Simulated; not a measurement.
# Zr2Cr2F10, PBE: a self-consistent calculation at fixed positions

Program: an electronic-structure code (development build), plane waves with its own PAW datasets. The cell is a known structure type with other elements put in, then strained and with its atoms displaced. It was generated, and needn't be a real material.

## Input

Lengths are in Å, energies in eV and positions fractional. Keys for the starting density, mixing and convergence are left out.

```yaml
crystal:
  lattice:
    - [4.268468, 3.082519, -0.013652]
    - [4.273747, -3.089724, -0.047734]
    - [3.204415, -0.038765, -6.617396]
  atoms:
    - { symbol: Zr, position: [0.528953, 0.464697, 0.756613] }
    - { symbol: Zr, position: [0.456055, 0.51965, 0.259603] }
    - { symbol: Cr, position: [0.010528, 0.997539, 0.001341] }
    - { symbol: Cr, position: [0.0026, 0.011658, 0.486858] }
    - { symbol: F, position: [0.92788, 0.08643, 0.750863] }
    - { symbol: F, position: [0.076235, 0.915598, 0.244367] }
    - { symbol: F, position: [0.728145, 0.31625, 0.029879] }
    - { symbol: F, position: [0.683175, 0.283173, 0.464259] }
    - { symbol: F, position: [0.28079, 0.684413, 0.963075] }
    - { symbol: F, position: [0.307163, 0.720187, 0.546041] }
    - { symbol: F, position: [0.728012, 0.780373, 0.128165] }
    - { symbol: F, position: [0.211456, 0.272131, 0.36823] }
    - { symbol: F, position: [0.277616, 0.20711, 0.876989] }
    - { symbol: F, position: [0.784422, 0.731737, 0.614391] }
kpoints:
  mp_grid: { grid: [4, 4, 3], shift: [0.0, 0.5, 0.5] }
magnetization:
  spin_polarized: false
scf:
  occupations: { method: fermi_dirac, width: 0.093 }
  lower_state_search: "off"
hamiltonian:
  pseudopotentials: { kind: paw }
  xc: pbe
basis:
  ecutwfc: 420
```

## Result

- Free energy: -23211.9748 eV per cell, -1657.9982 eV per atom (its zero depends on the PAW datasets)
- Energy extrapolated to zero smearing: -23211.7571 eV per cell
- Valence electrons: 122
- k-points at the start of the run: 24
- Spin: not polarised

Electrons near each atom are the smooth valence density's integral over a sphere (radii in Å: Zr 1.40, Cr 1.40, F 0.96). The spheres may overlap, only waves up to 11 Å⁻¹ are summed, and the values aren't ionic charges.

| Atom | Electrons |
|---|---|
| Zr 1 | 10.42 |
| Zr 2 | 10.46 |
| Cr 3 | 15.13 |
| Cr 4 | 14.87 |
| F 5 | 6.78 |
| F 6 | 6.83 |
| F 7 | 6.79 |
| F 8 | 6.81 |
| F 9 | 6.81 |
| F 10 | 6.79 |
| F 11 | 6.78 |
| F 12 | 6.86 |
| F 13 | 6.83 |
| F 14 | 6.79 |

Long-wave Fourier components of the smooth valence density, as its integral over the cell times exp(-iG·r), in electrons:

| h k l | d, Å | Re | Im |
|---|---|---|---|
| 0 0 1 | 6.594 | 0.15 | -1.09 |
| 1 0 0 | 4.814 | 12.0 | -1.84 |
| 0 1 0 | 4.799 | 11.0 | -1.33 |
| 0 1 1 | 4.546 | 4.73 | -0.18 |
| 1 0 1 | 4.509 | -4.04 | -2.55 |
| 1 1 1 | 4.221 | 1.63 | -0.10 |
| 1 1 0 | 3.831 | 47.4 | -0.72 |
| 1 0 -1 | 3.469 | 2.52 | 0.64 |
| 0 1 -1 | 3.441 | -2.16 | 0.92 |
| 1 1 2 | 3.331 | 14.9 | -0.11 |
| 0 0 2 | 3.297 | 15.9 | 2.28 |
| 0 1 2 | 3.173 | 39.6 | 0.55 |
| 1 0 2 | 3.143 | 37.2 | 0.92 |
| 1 -1 0 | 3.086 | 38.7 | -0.75 |

This state isn't known to be the ground state.
